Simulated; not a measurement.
# BPr, r2SCAN: a self-consistent calculation at fixed positions

Program: an electronic-structure code (development build), plane waves with its own PAW datasets. The cell is a known structure type with other elements put in, at an estimated volume. It was generated, and needn't be a real material.

## Input

Lengths are in Å, energies in eV and positions fractional. Keys for the starting density, mixing and convergence are left out.

```yaml
crystal:
  lattice:
    - [0.0, 2.61347, 2.61347]
    - [2.61347, 0.0, 2.61347]
    - [2.61347, 2.61347, 0.0]
  atoms:
    - { symbol: B, position: [0.5, 0.5, 0.5] }
    - { symbol: Pr, position: [0.0, 0.0, 0.0] }
kpoints:
  mp_grid: { grid: [6, 6, 6], shift: [0.0, 0.0, 0.0] }
magnetization:
  spin_polarized: false
scf:
  occupations: { method: fermi_dirac }
  lower_state_search: standard
hamiltonian:
  pseudopotentials: { kind: paw }
  xc: r2scan
basis:
  ecutwfc: 500
```

## Result

- Free energy: -7103.5255 eV per cell, -3551.7628 eV per atom (its zero depends on the PAW datasets)
- Energy extrapolated to zero smearing: -7103.4273 eV per cell
- Valence electrons: 16
- k-points at the start of the run: 16
- Spin: not polarised

Electrons near each atom are the smooth valence density's integral over a sphere (radii in Å: B 1.15, Pr 1.40). The spheres may overlap, only waves up to 11 Å⁻¹ are summed, and the values aren't ionic charges.

| Atom | Electrons |
|---|---|
| B 1 | 2.72 |
| Pr 2 | 10.56 |

Long-wave Fourier components of the smooth valence density, as its integral over the cell times exp(-iG·r), in electrons:

| h k l | d, Å | Re | Im |
|---|---|---|---|
| 0 1 0 | 3.018 | 4.12 | 0.00 |
| 1 0 0 | 3.018 | 4.12 | 0.00 |
| 0 0 1 | 3.018 | 4.12 | 0.00 |
| 1 1 1 | 3.018 | 4.12 | 0.00 |
| 0 1 1 | 2.614 | 5.52 | 0.00 |
| 1 0 1 | 2.614 | 5.52 | 0.00 |
| 1 1 0 | 2.614 | 5.52 | 0.00 |
| 1 -1 0 | 1.848 | 2.00 | 0.00 |
| 0 1 -1 | 1.848 | 2.00 | 0.00 |
| 1 0 -1 | 1.848 | 2.00 | 0.00 |
| 1 1 2 | 1.848 | 2.00 | 0.00 |
| 1 2 1 | 1.848 | 2.00 | 0.00 |
| 2 1 1 | 1.848 | 2.00 | 0.00 |
| 0 2 1 | 1.576 | 0.67 | 0.00 |

This state isn't known to be the ground state.
